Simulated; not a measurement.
# O2Se2La2Cu2, BLYP: a self-consistent calculation at fixed positions

Program: an electronic-structure code (development build), plane waves with its own PAW datasets. The cell is a known structure type with other elements put in, at an estimated volume. It was generated, and needn't be a real material.

## Input

Lengths are in Å, energies in eV and positions fractional. Keys for the starting density, mixing and convergence are left out.

```yaml
crystal:
  lattice:
    - [4.138408, 0.0, 0.0]
    - [0.0, 4.138408, 0.0]
    - [0.0, 0.0, 8.820419]
  atoms:
    - { symbol: O, position: [0.25, 0.75, 0.0] }
    - { symbol: O, position: [0.75, 0.25, 0.0] }
    - { symbol: Se, position: [0.25, 0.25, 0.661] }
    - { symbol: Se, position: [0.75, 0.75, 0.339] }
    - { symbol: La, position: [0.25, 0.25, 0.1478] }
    - { symbol: La, position: [0.75, 0.75, 0.8522] }
    - { symbol: Cu, position: [0.25, 0.75, 0.5] }
    - { symbol: Cu, position: [0.75, 0.25, 0.5] }
kpoints:
  mp_grid: { grid: [4, 4, 2], shift: [0.5, 0.5, 0.5] }
magnetization:
  spin_polarized: false
scf:
  occupations: { method: fermi_dirac }
  lower_state_search: "off"
hamiltonian:
  pseudopotentials: { kind: paw }
  xc: blyp
basis:
  ecutwfc: 420
```

## Result

- Free energy: -37916.7747 eV per cell, -4739.5968 eV per atom (its zero depends on the PAW datasets)
- Energy extrapolated to zero smearing: -37916.7747 eV per cell
- Valence electrons: 104
- k-points at the start of the run: 3
- Spin: not polarised

Electrons near each atom are the smooth valence density's integral over a sphere (radii in Å: O 0.95, Se 1.40, La 1.40, Cu 1.40). The spheres may overlap, only waves up to 11 Å⁻¹ are summed, and the values aren't ionic charges.

| Atom | Electrons |
|---|---|
| O 1 | 5.67 |
| O 2 | 5.67 |
| Se 3 | 15.28 |
| Se 4 | 15.28 |
| La 5 | 8.18 |
| La 6 | 8.18 |
| Cu 7 | 18.58 |
| Cu 8 | 18.58 |

Long-wave Fourier components of the smooth valence density, as its integral over the cell times exp(-iG·r), in electrons:

| h k l | d, Å | Re | Im |
|---|---|---|---|
| 0 0 1 | 8.820 | -29.6 | 0.00 |
| 0 0 2 | 4.410 | 28.8 | 0.00 |
| 0 1 1 | 3.747 | 12.2 | 0.00 |
| 0 1 -1 | 3.747 | -12.2 | 0.00 |
| 1 0 1 | 3.747 | 12.2 | 0.00 |
| 1 0 -1 | 3.747 | -12.2 | 0.00 |
| 0 1 2 | 3.018 | -27.5 | 0.00 |
| 0 1 -2 | 3.018 | 27.5 | 0.00 |
| 1 0 2 | 3.018 | -27.5 | 0.00 |
| 1 0 -2 | 3.018 | 27.5 | 0.00 |
| 0 0 3 | 2.940 | -5.79 | 0.00 |
| 1 1 0 | 2.926 | 8.66 | 0.00 |
| 1 -1 0 | 2.926 | -8.66 | 0.00 |
| 1 1 1 | 2.777 | -12.7 | 0.00 |

This state isn't known to be the ground state.
